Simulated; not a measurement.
# ZrNK2Te4La2, LDA: a self-consistent calculation at fixed positions

Program: an electronic-structure code (development build), plane waves with its own PAW datasets. The cell is a stack of two films. It was generated, and needn't be a real material.

## Input

Lengths are in Å, energies in eV and positions fractional. Keys for the starting density, mixing and convergence are left out.

```yaml
crystal:
  lattice:
    - [3.833154, -0.02616, -0.103221]
    - [1.93923, -3.517768, -0.095493]
    - [-0.66104, 0.324504, 25.690979]
  atoms:
    - { symbol: Zr, position: [0.102199, 0.933311, 0.046184] }
    - { symbol: "N", position: [0.370204, 0.301832, 0.0246] }
    - { symbol: K, position: [0.551456, 0.410005, 0.150116] }
    - { symbol: K, position: [0.305797, 0.954398, 0.601101] }
    - { symbol: Te, position: [0.280992, 0.969862, 0.281303] }
    - { symbol: Te, position: [0.909542, 0.744104, 0.733719] }
    - { symbol: Te, position: [0.676883, 0.28204, 0.475575] }
    - { symbol: Te, position: [0.283511, 0.020545, 0.931344] }
    - { symbol: La, position: [0.95613, 0.69047, 0.378292] }
    - { symbol: La, position: [0.618151, 0.348915, 0.830866] }
kpoints:
  mp_grid: { grid: [5, 5, 1], shift: [0.0, 0.5, 0.5] }
magnetization:
  spin_polarized: false
scf:
  occupations: { method: fermi_dirac }
  lower_state_search: "off"
hamiltonian:
  pseudopotentials: { kind: paw }
  xc: lda
basis:
  ecutwfc: 420
```

## Result

- Free energy: -46909.9617 eV per cell, -4690.9962 eV per atom (its zero depends on the PAW datasets)
- Energy extrapolated to zero smearing: -46909.8341 eV per cell
- Valence electrons: 121
- k-points at the start of the run: 13
- Spin: not polarised

Electrons near each atom are the smooth valence density's integral over a sphere (radii in Å: Zr 1.40, N 1.02, K 1.40, Te 1.40, La 1.40). The spheres may overlap, only waves up to 11 Å⁻¹ are summed, and the values aren't ionic charges.

| Atom | Electrons |
|---|---|
| Zr 1 | 9.84 |
| N 2 | 4.61 |
| K 3 | 7.86 |
| K 4 | 7.80 |
| Te 5 | 14.06 |
| Te 6 | 14.06 |
| Te 7 | 14.07 |
| Te 8 | 14.02 |
| La 9 | 8.18 |
| La 10 | 8.17 |

Long-wave Fourier components of the smooth valence density, as its integral over the cell times exp(-iG·r), in electrons:

| h k l | d, Å | Re | Im |
|---|---|---|---|
| 0 0 1 | 25.658 | 5.82 | 0.31 |
| 0 0 2 | 12.829 | 4.47 | 14.2 |
| 0 0 3 | 8.553 | 6.48 | -6.96 |
| 0 0 4 | 6.415 | 15.6 | -0.80 |
| 0 0 5 | 5.132 | -13.2 | -0.77 |
| 0 0 6 | 4.276 | -10.6 | 10.9 |
| 0 0 7 | 3.665 | 6.53 | -22.7 |
| 0 1 0 | 3.504 | 19.4 | -0.79 |
| 0 1 -1 | 3.483 | 13.0 | -0.14 |
| 0 1 1 | 3.460 | 1.04 | -3.41 |
| 0 1 -2 | 3.401 | 0.65 | -23.5 |
| 1 1 0 | 3.378 | 12.2 | -6.48 |
| 1 1 -1 | 3.374 | 7.75 | 3.28 |
| 0 1 2 | 3.359 | 7.20 | -16.4 |

This state isn't known to be the ground state.
